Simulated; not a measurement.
# Mg2Ti2O6, PBE +U: a self-consistent calculation at fixed positions

Program: an electronic-structure code (development build), plane waves with its own PAW datasets. The cell matches entry 9003758 of the Crystallography Open Database, at 1.036 times its volume per atom.

## Input

Lengths are in Å, energies in eV and positions fractional. Keys for the starting density, mixing and convergence are left out.

```yaml
crystal:
  lattice:
    - [2.55654617, 1.47601844, 4.68683606]
    - [-2.55654617, 1.47601844, 4.68683606]
    - [0.0, -2.952047, 4.68683606]
  atoms:
    - { symbol: Mg, position: [0.35563, 0.35563, 0.35563] }
    - { symbol: Mg, position: [0.64437, 0.64437, 0.64437] }
    - { symbol: Ti, position: [0.14496, 0.14496, 0.14496] }
    - { symbol: Ti, position: [0.85504, 0.85504, 0.85504] }
    - { symbol: O, position: [0.56231, 0.95231, 0.22461] }
    - { symbol: O, position: [0.22461, 0.56231, 0.95231] }
    - { symbol: O, position: [0.95231, 0.22461, 0.56231] }
    - { symbol: O, position: [0.43769, 0.04769, 0.77539] }
    - { symbol: O, position: [0.77539, 0.43769, 0.04769] }
    - { symbol: O, position: [0.04769, 0.77539, 0.43769] }
kpoints:
  mp_grid: { grid: [4, 4, 4], shift: [0.0, 0.0, 0.0] }
magnetization:
  spin_polarized: false
scf:
  occupations: { method: cold, width: 0.0217 }
hamiltonian:
  pseudopotentials: { kind: paw }
  xc: pbe
  hubbard:
    projectors: all-electron-ortho-atomic
    sites: [{ species: Ti, l: d, u: 3.21, j: 0.53 }]
basis:
  ecutwfc: 420
```

## Result

- Free energy: -12261.6675 eV per cell, -1226.1667 eV per atom (its zero depends on the PAW datasets)
- Energy extrapolated to zero smearing: -12261.6675 eV per cell
- Valence electrons: 80
- k-points at the start of the run: 14
- Spin: not polarised

Electrons near each atom are the smooth valence density's integral over a sphere (radii in Å: Mg 1.40, Ti 1.40, O 0.95). The spheres may overlap, only waves up to 11 Å⁻¹ are summed, and the values aren't ionic charges.

| Atom | Electrons |
|---|---|
| Mg 1 | 9.48 |
| Mg 2 | 9.48 |
| Ti 3 | 11.84 |
| Ti 4 | 11.84 |
| O 5 | 5.77 |
| O 6 | 5.77 |
| O 7 | 5.77 |
| O 8 | 5.77 |
| O 9 | 5.77 |
| O 10 | 5.77 |

Eigenvalues of the Hubbard occupation matrices (for one spin):

- Ti 3 3d: 0.17 0.17 0.17 0.30 0.30
- Ti 4 3d: 0.17 0.17 0.17 0.30 0.30

Long-wave Fourier components of the smooth valence density, as its integral over the cell times exp(-iG·r), in electrons:

| h k l | d, Å | Re | Im |
|---|---|---|---|
| 1 1 1 | 4.687 | -4.01 | 0.00 |
| 0 0 1 | 4.224 | 2.90 | 0.00 |
| 0 1 0 | 4.224 | 2.90 | 0.00 |
| 1 0 0 | 4.224 | 2.90 | 0.00 |
| 0 1 1 | 3.747 | -11.1 | 0.00 |
| 1 1 0 | 3.747 | -11.1 | 0.00 |
| 1 0 1 | 3.747 | -11.1 | 0.00 |
| 1 2 1 | 2.753 | -21.2 | 0.00 |
| 1 1 2 | 2.753 | -21.2 | 0.00 |
| 2 1 1 | 2.753 | -21.2 | 0.00 |
| 1 -1 0 | 2.557 | 14.1 | 0.00 |
| 0 1 -1 | 2.557 | 14.1 | 0.00 |
| 1 0 -1 | 2.557 | 14.1 | 0.00 |
| 1 2 2 | 2.374 | -0.71 | 0.00 |

This state isn't known to be the ground state.
